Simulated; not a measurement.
# HoRh3B, r2SCAN: a self-consistent calculation at fixed positions

Program: an electronic-structure code (development build), plane waves with its own PAW datasets. The cell is strained, with displaced atoms. It was generated, and needn't be a real material.

## Input

Lengths are in Å, energies in eV and positions fractional. Keys for the starting density, mixing and convergence are left out.

```yaml
crystal:
  lattice:
    - [4.12372, 0.059601, 0.079236]
    - [0.059601, 4.084652, 0.045702]
    - [0.079236, 0.045702, 4.102538]
  atoms:
    - { symbol: Ho, position: [0.014385, 0.019683, 0.988703] }
    - { symbol: Rh, position: [0.017458, 0.522111, 0.496874] }
    - { symbol: Rh, position: [0.491131, 0.961508, 0.494203] }
    - { symbol: Rh, position: [0.46595, 0.499656, 0.025494] }
    - { symbol: B, position: [0.508598, 0.514373, 0.556603] }
kpoints:
  mp_grid: { grid: [5, 5, 5], shift: [0.0, 0.5, 0.0] }
magnetization:
  spin_polarized: false
scf:
  occupations: { method: fermi_dirac, width: 0.0405 }
  lower_state_search: standard
hamiltonian:
  pseudopotentials: { kind: paw }
  xc: r2scan
basis:
  ecutwfc: 500
```

## Result

- Free energy: -30732.7553 eV per cell, -6146.5511 eV per atom (its zero depends on the PAW datasets)
- Energy extrapolated to zero smearing: -30732.6944 eV per cell
- Valence electrons: 75
- k-points at the start of the run: 63
- Spin: not polarised

Electrons near each atom are the smooth valence density's integral over a sphere (radii in Å: Ho 1.40, Rh 1.40, B 1.15). The spheres may overlap, only waves up to 11 Å⁻¹ are summed, and the values aren't ionic charges.

| Atom | Electrons |
|---|---|
| Ho 1 | 19.11 |
| Rh 2 | 16.66 |
| Rh 3 | 16.75 |
| Rh 4 | 16.71 |
| B 5 | 3.84 |

Long-wave Fourier components of the smooth valence density, as its integral over the cell times exp(-iG·r), in electrons:

| h k l | d, Å | Re | Im |
|---|---|---|---|
| 1 0 0 | 4.120 | 1.22 | -6.36 |
| 0 0 1 | 4.099 | 0.97 | -0.99 |
| 0 1 0 | 4.083 | 0.68 | 3.16 |
| 1 0 1 | 2.963 | 3.99 | 0.52 |
| 1 1 0 | 2.942 | 4.32 | -1.31 |
| 0 1 1 | 2.924 | 4.37 | -3.83 |
| 0 1 -1 | 2.862 | 3.95 | -7.61 |
| 1 -1 0 | 2.860 | 3.97 | 4.29 |
| 1 0 -1 | 2.852 | 4.55 | -3.93 |
| 1 1 1 | 2.440 | 36.0 | 0.25 |
| 1 -1 1 | 2.358 | 35.2 | 0.97 |
| 1 1 -1 | 2.343 | 33.5 | -0.25 |
| 1 -1 -1 | 2.333 | 34.2 | 0.44 |
| 2 0 0 | 2.060 | 30.1 | 0.32 |

This state isn't known to be the ground state.
